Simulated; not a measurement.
# O3TiLa, a composed functional: a self-consistent calculation at fixed positions

Program: an electronic-structure code (development build), plane waves with its own PAW datasets. The cell is strained, with displaced atoms. It was generated, and needn't be a real material.

## Input

Lengths are in Å, energies in eV and positions fractional. Keys for the starting density, mixing and convergence are left out.

```yaml
crystal:
  lattice:
    - [3.88903, -0.024855, 0.014464]
    - [-0.024855, 3.867985, 0.0087]
    - [0.014464, 0.0087, 3.923607]
  atoms:
    - { symbol: O, position: [0.52024, 0.51411, 0.013722] }
    - { symbol: O, position: [0.006609, 0.443692, 0.520072] }
    - { symbol: O, position: [0.453656, 0.984542, 0.545664] }
    - { symbol: Ti, position: [0.465264, 0.445155, 0.526347] }
    - { symbol: La, position: [0.002651, 0.966386, 0.9998] }
kpoints:
  mp_grid: { grid: [3, 3, 3], shift: [0, 0, 0] }
magnetization:
  spin_polarized: false
scf:
  occupations: { method: cold, width: 0.0414 }
hamiltonian:
  pseudopotentials: { kind: paw }
  xc: { preset: r2scan0, exx: 0.095 }
basis:
  ecutwfc: 500
```

## Result

The hybrid ran on the mesh above. Its free energy and density were then corrected to a 5×5×5 mesh, by adding the change that an r2SCAN run showed between the two meshes.

- Free energy: -10482.4776 eV per cell, -2096.4955 eV per atom (its zero depends on the PAW datasets)
- Valence electrons: 41
- k-points at the start of the run: 14
- Spin: not polarised

Electrons near each atom are the smooth valence density's integral over a sphere (radii in Å: O 0.95, Ti 1.40, La 1.40). The spheres may overlap, only waves up to 11 Å⁻¹ are summed, and the values aren't ionic charges.

| Atom | Electrons |
|---|---|
| O 1 | 5.80 |
| O 2 | 5.85 |
| O 3 | 5.86 |
| Ti 4 | 12.56 |
| La 5 | 8.16 |

Long-wave Fourier components of the smooth valence density, as the integral over the cell of the density times exp(-iG·r), in electrons:

| h k l | d, Å | Re | Im |
|---|---|---|---|
| 0 0 1 | 3.924 | -7.67 | 3.12 |
| 1 0 0 | 3.889 | -7.58 | -3.01 |
| 0 1 0 | 3.868 | -7.35 | -2.54 |
| 1 0 1 | 2.772 | 6.12 | 1.98 |
| 0 1 1 | 2.761 | 5.77 | 4.50 |
| 1 -1 0 | 2.760 | 6.16 | -0.97 |
| 1 0 -1 | 2.752 | 4.71 | 4.65 |
| 0 1 -1 | 2.748 | 4.75 | 4.41 |
| 1 1 0 | 2.725 | 5.13 | 0.39 |
| 1 -1 1 | 2.260 | 6.97 | -1.43 |
| 1 -1 -1 | 2.255 | 6.71 | 0.17 |
| 1 1 1 | 2.247 | 7.40 | -1.81 |
| 1 1 -1 | 2.229 | 7.38 | -0.04 |
| 0 0 2 | 1.962 | 14.1 | -4.41 |

This state isn't known to be the ground state.
